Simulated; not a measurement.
# ZrS, r2SCAN: a self-consistent calculation at fixed positions

Program: an electronic-structure code (development build), plane waves with its own PAW datasets. The cell is a crystal's, with a point defect. It was generated, and needn't be a real material.

## Input

Lengths are in Å, energies in eV and positions fractional. Keys for the starting density, mixing and convergence are left out.

```yaml
crystal:
  lattice:
    - [-0.018184, 2.612819, 2.620403]
    - [2.601358, 0.004191, 2.598027]
    - [2.620596, 2.609682, -0.015047]
  atoms:
    - { symbol: Zr, position: [0.993537, 0.000526, 0.984824] }
    - { symbol: S, position: [0.492761, 0.499342, 0.494431] }
kpoints:
  mp_grid: { grid: [6, 6, 6], shift: [0.5, 0.5, 0.0] }
magnetization:
  spin_polarized: false
scf:
  occupations: { method: gaussian, width: 0.0208 }
  lower_state_search: "off"
hamiltonian:
  pseudopotentials: { kind: paw }
  xc: r2scan
basis:
  ecutwfc: 500
```

## Result

- Free energy: -5103.9687 eV per cell, -2551.9843 eV per atom (its zero depends on the PAW datasets)
- Energy extrapolated to zero smearing: -5103.9682 eV per cell
- Valence electrons: 18
- k-points at the start of the run: 108
- Spin: not polarised

Electrons near each atom are the smooth valence density's integral over a sphere (radii in Å: Zr 1.40, S 1.32). The spheres may overlap, only waves up to 11 Å⁻¹ are summed, and the values aren't ionic charges.

| Atom | Electrons |
|---|---|
| Zr 1 | 10.12 |
| S 2 | 5.70 |

Long-wave Fourier components of the smooth valence density, as its integral over the cell times exp(-iG·r), in electrons:

| h k l | d, Å | Re | Im |
|---|---|---|---|
| 1 0 0 | 3.037 | 3.29 | 0.12 |
| 0 0 1 | 3.032 | 3.26 | 0.49 |
| 1 1 1 | 3.009 | 3.22 | 0.57 |
| 0 1 0 | 3.002 | 3.26 | -0.03 |
| 0 1 1 | 2.620 | 6.95 | 0.54 |
| 1 1 0 | 2.616 | 6.95 | 0.28 |
| 1 0 1 | 2.609 | 6.87 | 0.83 |
| 1 0 -1 | 1.865 | 3.25 | -0.14 |
| 2 1 1 | 1.850 | 3.13 | 0.52 |
| 1 1 2 | 1.849 | 3.08 | 0.65 |
| 1 -1 0 | 1.848 | 3.15 | 0.14 |
| 0 1 -1 | 1.845 | 3.13 | -0.27 |
| 1 2 1 | 1.838 | 3.09 | 0.38 |
| 1 -1 -1 | 1.585 | 1.69 | -0.08 |

This state isn't known to be the ground state.
